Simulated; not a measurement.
# La3Ni2N3B2, PBE: a self-consistent calculation at fixed positions

Program: an electronic-structure code (development build), plane waves with its own PAW datasets. The cell is strained, with displaced atoms. It was generated, and needn't be a real material.

## Input

Lengths are in Å, energies in eV and positions fractional. Keys for the starting density, mixing and convergence are left out.

```yaml
crystal:
  lattice:
    - [-0.001385, 3.647566, -0.001729]
    - [3.660996, -0.001385, -0.009954]
    - [1.857245, 1.827856, -10.046876]
  atoms:
    - { symbol: La, position: [0.38396, 0.361549, 0.272763] }
    - { symbol: La, position: [0.642525, 0.691343, 0.749524] }
    - { symbol: Ni, position: [0.228002, 0.779914, 0.493742] }
    - { symbol: Ni, position: [0.723344, 0.21796, 0.504774] }
    - { symbol: "N", position: [0.106285, 0.117, 0.763068] }
    - { symbol: "N", position: [0.868363, 0.841323, 0.246797] }
    - { symbol: La, position: [0.053035, 0.980252, 0.995694] }
    - { symbol: "N", position: [0.489461, 0.467677, 0.021014] }
    - { symbol: B, position: [0.212286, 0.164247, 0.632857] }
    - { symbol: B, position: [0.805665, 0.784101, 0.400403] }
kpoints:
  mp_grid: { grid: [5, 5, 2], shift: [0.0, 0.5, 0.5] }
magnetization:
  spin_polarized: false
scf:
  occupations: { method: fermi_dirac }
  lower_state_search: "off"
hamiltonian:
  pseudopotentials: { kind: paw }
  xc: pbe
basis:
  ecutwfc: 420
```

## Result

- Free energy: -31901.7811 eV per cell, -3190.1781 eV per atom (its zero depends on the PAW datasets)
- Energy extrapolated to zero smearing: -31901.7144 eV per cell
- Valence electrons: 90
- k-points at the start of the run: 25
- Spin: not polarised

Electrons near each atom are the smooth valence density's integral over a sphere (radii in Å: La 1.40, Ni 1.38, N 1.02, B 1.15). The spheres may overlap, only waves up to 11 Å⁻¹ are summed, and the values aren't ionic charges.

| Atom | Electrons |
|---|---|
| La 1 | 8.41 |
| La 2 | 8.47 |
| Ni 3 | 18.13 |
| Ni 4 | 18.11 |
| N 5 | 5.30 |
| N 6 | 4.97 |
| La 7 | 8.42 |
| N 8 | 4.76 |
| B 9 | 3.85 |
| B 10 | 3.38 |

Long-wave Fourier components of the smooth valence density, as its integral over the cell times exp(-iG·r), in electrons:

| h k l | d, Å | Re | Im |
|---|---|---|---|
| 0 0 1 | 10.041 | -25.3 | -0.06 |
| 0 0 2 | 5.021 | 21.3 | 1.98 |
| 0 1 1 | 3.605 | -4.55 | 3.23 |
| 0 1 0 | 3.598 | 8.06 | 1.67 |
| 1 0 1 | 3.589 | 0.48 | -0.30 |
| 1 0 0 | 3.588 | 0.04 | -1.08 |
| 0 0 3 | 3.347 | -17.5 | -2.35 |
| 0 1 2 | 3.219 | 3.01 | -0.82 |
| 0 1 -1 | 3.205 | -5.15 | -3.19 |
| 1 0 2 | 3.204 | 1.76 | -1.16 |
| 1 0 -1 | 3.202 | 1.82 | -2.85 |
| 0 1 3 | 2.713 | -0.88 | -1.11 |
| 1 0 3 | 2.701 | -1.55 | -2.08 |
| 1 0 -2 | 2.699 | -1.13 | -2.80 |

This state isn't known to be the ground state.
